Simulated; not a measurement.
# La4Sb4Au4, PBE: a self-consistent calculation at fixed positions

Program: an electronic-structure code (development build), plane waves with its own PAW datasets. The cell is strained, with displaced atoms. It was generated, and needn't be a real material.

## Input

Lengths are in Å, energies in eV and positions fractional. Keys for the starting density, mixing and convergence are left out.

```yaml
crystal:
  lattice:
    - [2.337635, 4.097426, -0.028152]
    - [-2.210909, 4.024254, -0.051756]
    - [0.085654, -0.167411, 16.492665]
  atoms:
    - { symbol: La, position: [0.986133, 0.00022, 0.9977] }
    - { symbol: La, position: [0.998529, 0.995939, 0.498405] }
    - { symbol: Sb, position: [0.31103, 0.345849, 0.11752] }
    - { symbol: Sb, position: [0.666187, 0.658363, 0.60935] }
    - { symbol: Sb, position: [0.346065, 0.330247, 0.389154] }
    - { symbol: Sb, position: [0.657301, 0.671544, 0.887771] }
    - { symbol: Au, position: [0.337867, 0.333035, 0.657909] }
    - { symbol: Au, position: [0.659082, 0.656923, 0.154736] }
    - { symbol: Au, position: [0.33557, 0.327708, 0.840874] }
    - { symbol: Au, position: [0.682611, 0.662009, 0.341659] }
    - { symbol: La, position: [0.019609, 0.987735, 0.248864] }
    - { symbol: La, position: [0.008263, 0.982929, 0.74656] }
kpoints:
  mp_grid: { grid: [5, 5, 2], shift: [0.5, 0.5, 0.0] }
magnetization:
  spin_polarized: false
scf:
  occupations: { method: fermi_dirac }
  lower_state_search: "off"
hamiltonian:
  pseudopotentials: { kind: paw }
  xc: pbe
basis:
  ecutwfc: 420
```

## Result

- Free energy: -103546.8064 eV per cell, -8628.9005 eV per atom (its zero depends on the PAW datasets)
- Energy extrapolated to zero smearing: -103546.7759 eV per cell
- Valence electrons: 180
- k-points at the start of the run: 26
- Spin: not polarised

Electrons near each atom are the smooth valence density's integral over a sphere (radii in Å: La 1.40, Sb 1.40, Au 1.40). The spheres may overlap, only waves up to 11 Å⁻¹ are summed, and the values aren't ionic charges.

| Atom | Electrons |
|---|---|
| La 1 | 8.20 |
| La 2 | 8.23 |
| Sb 3 | 13.28 |
| Sb 4 | 13.27 |
| Sb 5 | 13.27 |
| Sb 6 | 13.27 |
| Au 7 | 17.98 |
| Au 8 | 17.99 |
| Au 9 | 17.97 |
| Au 10 | 17.97 |
| La 11 | 8.28 |
| La 12 | 8.28 |

Long-wave Fourier components of the smooth valence density, as its integral over the cell times exp(-iG·r), in electrons:

| h k l | d, Å | Re | Im |
|---|---|---|---|
| 0 0 1 | 16.489 | -0.50 | -0.17 |
| 0 0 2 | 8.245 | -19.6 | -0.57 |
| 0 0 3 | 5.497 | -1.41 | -0.20 |
| 0 0 4 | 4.122 | -56.9 | 1.14 |
| 1 1 0 | 4.059 | -25.4 | 0.17 |
| 1 0 0 | 4.022 | -26.6 | -0.42 |
| 1 1 -1 | 3.960 | 17.4 | -1.68 |
| 1 1 1 | 3.923 | -17.6 | -1.19 |
| 0 1 0 | 3.914 | -28.2 | 0.51 |
| 1 0 -1 | 3.908 | -16.3 | 0.89 |
| 1 0 1 | 3.907 | 16.8 | -2.48 |
| 0 1 -1 | 3.825 | -16.5 | -0.82 |
| 0 1 1 | 3.792 | 16.4 | 2.37 |
| 1 1 -2 | 3.671 | 9.03 | 0.79 |

This state isn't known to be the ground state.
